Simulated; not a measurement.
# Mg2S2O8Au, a composed functional: a self-consistent calculation at fixed positions

Program: an electronic-structure code (development build), plane waves with its own PAW datasets. The cell is a crystal's, with a point defect. It was generated, and needn't be a real material.

## Input

Lengths are in Å, energies in eV and positions fractional. Keys for the starting density, mixing and convergence are left out.

```yaml
crystal:
  lattice:
    - [2.707111, 4.097355, -0.01578]
    - [2.697877, -4.091292, 0.020044]
    - [-0.005353, 0.029529, -6.783385]
  atoms:
    - { symbol: Mg, position: [0.985144, 0.996352, 0.008633] }
    - { symbol: Mg, position: [0.006342, 0.992848, 0.492763] }
    - { symbol: S, position: [0.36968, 0.627606, 0.751252] }
    - { symbol: S, position: [0.62268, 0.362983, 0.246441] }
    - { symbol: O, position: [0.254099, 0.741939, 0.938668] }
    - { symbol: O, position: [0.746359, 0.256294, 0.444991] }
    - { symbol: O, position: [0.755386, 0.255316, 0.064394] }
    - { symbol: O, position: [0.25421, 0.747804, 0.553923] }
    - { symbol: O, position: [0.704771, 0.779573, 0.74855] }
    - { symbol: O, position: [0.289014, 0.217295, 0.252891] }
    - { symbol: O, position: [0.777007, 0.717661, 0.248457] }
    - { symbol: O, position: [0.23084, 0.27937, 0.744507] }
    - { symbol: Au, position: [0.778556, 0.373899, 0.806233] }
kpoints:
  mp_grid: { grid: [4, 4, 3], shift: [0.5, 0.0, 0.0] }
magnetization:
  spin_polarized: false
scf:
  occupations: { method: fermi_dirac, width: 0.0291 }
  lower_state_search: "off"
hamiltonian:
  pseudopotentials: { kind: paw }
  xc: { exchange: rpw86, correlation: lyp }
basis:
  ecutwfc: 420
```

## Result

- Free energy: -23502.4452 eV per cell, -1807.8804 eV per atom (its zero depends on the PAW datasets)
- Energy extrapolated to zero smearing: -23502.4422 eV per cell
- Valence electrons: 99
- k-points at the start of the run: 24
- Spin: not polarised

Electrons near each atom are the smooth valence density's integral over a sphere (radii in Å: Mg 1.40, S 1.32, O 0.95, Au 1.40). The spheres may overlap, only waves up to 11 Å⁻¹ are summed, and the values aren't ionic charges.

| Atom | Electrons |
|---|---|
| Mg 1 | 9.24 |
| Mg 2 | 9.21 |
| S 3 | 8.45 |
| S 4 | 8.32 |
| O 5 | 5.83 |
| O 6 | 5.74 |
| O 7 | 6.03 |
| O 8 | 5.74 |
| O 9 | 5.96 |
| O 10 | 5.92 |
| O 11 | 5.83 |
| O 12 | 5.86 |
| Au 13 | 18.33 |

Long-wave Fourier components of the smooth valence density, as its integral over the cell times exp(-iG·r), in electrons:

| h k l | d, Å | Re | Im |
|---|---|---|---|
| 0 0 1 | 6.783 | 5.44 | 14.9 |
| 1 0 0 | 4.516 | 12.3 | 15.0 |
| 0 1 0 | 4.506 | 0.02 | -10.3 |
| 1 -1 0 | 4.094 | 1.46 | -8.13 |
| 1 0 1 | 3.765 | 0.21 | 7.08 |
| 0 1 -1 | 3.764 | -1.15 | 6.64 |
| 1 0 -1 | 3.753 | 1.88 | 4.89 |
| 0 1 1 | 3.743 | -5.95 | -13.2 |
| 1 -1 1 | 3.519 | -10.1 | -11.9 |
| 1 -1 -1 | 3.492 | 2.63 | 9.75 |
| 0 0 2 | 3.392 | -5.48 | 7.85 |
| 0 1 -2 | 2.718 | 17.0 | 11.6 |
| 1 0 2 | 2.716 | 9.35 | -6.78 |
| 1 0 -2 | 2.707 | 21.4 | -8.66 |

This state isn't known to be the ground state.
